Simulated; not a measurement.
# LuFe2O4, a composed functional: a self-consistent calculation at fixed positions

Program: an electronic-structure code (development build), plane waves with its own PAW datasets. The cell is a slab in vacuum. It was generated, and needn't be a real material.

## Input

Lengths are in Å, energies in eV and positions fractional. Keys for the starting density, mixing and convergence are left out.

```yaml
crystal:
  lattice:
    - [8.900793, 0.0, 0.0]
    - [-0.738955, -3.523139, 0.0]
    - [0.0, 0.0, 18.78208342]
  atoms:
    - { symbol: Lu, position: [0.00872, 0.768422, 0.50078136] }
    - { symbol: Fe, position: [0.658091, 0.08036, 0.4644441], spin: 4.0 }
    - { symbol: Fe, position: [0.37308, 0.438276, 0.5338723], spin: -4.0 }
    - { symbol: O, position: [0.393471, 0.94766, 0.4805862] }
    - { symbol: O, position: [0.631603, 0.57559, 0.52137303] }
    - { symbol: O, position: [0.876427, 0.174775, 0.45255895] }
    - { symbol: O, position: [0.146499, 0.316028, 0.54744105] }
kpoints:
  mp_grid: { grid: [2, 5, 1], shift: [0.0, 0.0, 0.0] }
magnetization:
  spin_polarized: true
scf:
  occupations: { method: fermi_dirac }
hamiltonian:
  pseudopotentials: { kind: paw }
  xc:
    exchange: { pbe: { weight: 1.0, kappa: 0.512, mu: 0.2233 } }
    correlation: lyp
efield:
  axis: 3
  dipole_correction: true
basis:
  ecutwfc: 420
```

## Result

- Free energy: -25934.0067 eV per cell, -3704.8581 eV per atom (its zero depends on the PAW datasets)
- Energy extrapolated to zero smearing: -25933.9307 eV per cell
- Valence electrons: 81
- k-points at the start of the run: 6
- Spin: collinear
- Total spin moment of the cell: about 0.0 μB

Electrons near each atom are the smooth valence density's integral over a sphere (radii in Å: Lu 1.40, Fe 1.40, O 0.95). The spheres may overlap, only waves up to 11 Å⁻¹ are summed, and the values aren't ionic charges. The spin moments are the program's own, from other spheres that don't overlap.

| Atom | Electrons | Spin moment, μB |
|---|---|---|
| Lu 1 | 22.69 | 0.00 |
| Fe 2 | 15.24 | 3.32 |
| Fe 3 | 15.19 | -3.41 |
| O 4 | 5.52 | -0.26 |
| O 5 | 5.51 | 0.25 |
| O 6 | 5.63 | 0.12 |
| O 7 | 5.60 | -0.11 |

Long-wave Fourier components of the smooth valence density, as its integral over the cell times exp(-iG·r), in electrons:

| h k l | d, Å | Re | Im |
|---|---|---|---|
| 0 0 1 | 18.782 | -78.8 | 0.04 |
| 0 0 2 | 9.391 | 72.4 | -0.09 |
| 1 0 0 | 8.711 | 3.68 | 0.68 |
| 1 0 1 | 7.903 | 2.82 | -1.05 |
| 1 0 -1 | 7.903 | -10.4 | -0.18 |
| 1 0 2 | 6.387 | -8.30 | 1.27 |
| 1 0 -2 | 6.387 | 16.4 | -0.38 |
| 0 0 3 | 6.261 | -62.9 | 0.16 |
| 1 0 3 | 5.084 | 12.1 | -1.31 |
| 1 0 -3 | 5.084 | -21.3 | 0.94 |
| 0 0 4 | 4.696 | 51.6 | -0.28 |
| 2 0 0 | 4.356 | 13.7 | -1.03 |
| 2 0 1 | 4.243 | -14.5 | 1.52 |
| 2 0 -1 | 4.243 | -13.1 | 0.51 |

This state isn't known to be the ground state.
